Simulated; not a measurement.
# Ti4C4O12, PBE +U: a self-consistent calculation at fixed positions

Program: an electronic-structure code (development build), plane waves with its own PAW datasets. The cell is a known structure type with other elements put in, at an estimated volume. It was generated, and needn't be a real material.

## Input

Lengths are in Å, energies in eV and positions fractional. Keys for the starting density, mixing and convergence are left out.

```yaml
crystal:
  lattice:
    - [2.30980731, 4.00070751, 0.0]
    - [-2.30980731, 1.33357318, 4.52521115]
    - [4.61961463, -2.66713433, 4.52521115]
  atoms:
    - { symbol: Ti, position: [0.0, 0.0, 0.0], spin: 1.0 }
    - { symbol: Ti, position: [0.5, 0.5, 0.5], spin: 1.0 }
    - { symbol: Ti, position: [0.0, 0.0, 0.5], spin: 1.0 }
    - { symbol: Ti, position: [0.5, 0.5, 0.0], spin: 1.0 }
    - { symbol: C, position: [0.0, 0.5, 0.25] }
    - { symbol: C, position: [0.5, 0.0, 0.75] }
    - { symbol: C, position: [0.0, 0.5, 0.75] }
    - { symbol: C, position: [0.5, 0.0, 0.25] }
    - { symbol: O, position: [0.1394, 0.3606, 0.3894] }
    - { symbol: O, position: [0.6394, 0.8606, 0.8894] }
    - { symbol: O, position: [0.1394, 0.6394, 0.1106] }
    - { symbol: O, position: [0.6394, 0.1394, 0.6106] }
    - { symbol: O, position: [0.2212, 0.0, 0.75] }
    - { symbol: O, position: [0.7212, 0.5, 0.25] }
    - { symbol: O, position: [0.3606, 0.1394, 0.1106] }
    - { symbol: O, position: [0.8606, 0.6394, 0.6106] }
    - { symbol: O, position: [0.3606, 0.8606, 0.3894] }
    - { symbol: O, position: [0.8606, 0.3606, 0.8894] }
    - { symbol: O, position: [0.2788, 0.5, 0.75] }
    - { symbol: O, position: [0.7788, 0.0, 0.25] }
kpoints:
  mp_grid: { grid: [4, 4, 3], shift: [0.0, 0.0, 0.0] }
magnetization:
  spin_polarized: true
scf:
  occupations: { method: fermi_dirac }
hamiltonian:
  pseudopotentials: { kind: paw }
  xc: pbe
  hubbard:
    projectors: all-electron-ortho-atomic
    sites: [{ species: Ti, l: d, u_eff: 1.37 }]
basis:
  ecutwfc: 420
```

## Result

- Free energy: -17808.4592 eV per cell, -890.4230 eV per atom (its zero depends on the PAW datasets)
- Energy extrapolated to zero smearing: -17808.3600 eV per cell
- Valence electrons: 136
- k-points at the start of the run: 21
- Spin: collinear
- Total spin moment of the cell: about 8.0 μB

Electrons near each atom are the smooth valence density's integral over a sphere (radii in Å: Ti 1.40, C 1.06, O 0.95). The spheres may overlap, only waves up to 11 Å⁻¹ are summed, and the values aren't ionic charges. The spin moments are the program's own, from other spheres that don't overlap.

| Atom | Electrons | Spin moment, μB |
|---|---|---|
| Ti 1 | 11.74 | 1.13 |
| Ti 2 | 11.74 | 1.13 |
| Ti 3 | 11.74 | 1.13 |
| Ti 4 | 11.74 | 1.13 |
| C 5 | 6.00 | 0.09 |
| C 6 | 6.00 | 0.09 |
| C 7 | 6.00 | 0.09 |
| C 8 | 6.00 | 0.09 |
| O 9 | 6.07 | 0.00 |
| O 10 | 6.07 | 0.00 |
| O 11 | 6.07 | 0.00 |
| O 12 | 6.07 | 0.00 |
| O 13 | 6.07 | 0.00 |
| O 14 | 6.07 | 0.00 |
| O 15 | 6.07 | 0.00 |
| O 16 | 6.07 | 0.00 |
| O 17 | 6.07 | 0.00 |
| O 18 | 6.07 | 0.00 |
| O 19 | 6.07 | 0.00 |
| O 20 | 6.07 | 0.00 |

Long-wave Fourier components of the smooth valence density, as its integral over the cell times exp(-iG·r), in electrons:

| h k l | d, Å | Re | Im |
|---|---|---|---|
| 1 1 0 | 3.447 | 10.8 | 0.00 |
| 1 -1 0 | 3.447 | 10.8 | 0.00 |
| 0 0 2 | 3.447 | 10.8 | 0.00 |
| 0 2 0 | 2.588 | 43.3 | 0.00 |
| 1 1 2 | 2.588 | 43.3 | 0.00 |
| 1 -1 -2 | 2.588 | 43.3 | 0.00 |
| 2 0 0 | 2.310 | 10.0 | 0.00 |
| 1 1 -2 | 2.310 | 10.0 | 0.00 |
| 1 -1 2 | 2.310 | 10.0 | 0.00 |
| 0 2 2 | 2.263 | -24.8 | 0.00 |
| 2 1 1 | 2.057 | 29.5 | 0.00 |
| 2 -1 -1 | 2.057 | -29.5 | 0.00 |
| 1 2 -1 | 2.057 | -29.5 | 0.00 |
| 1 -2 1 | 2.057 | 29.5 | 0.00 |

This state isn't known to be the ground state.
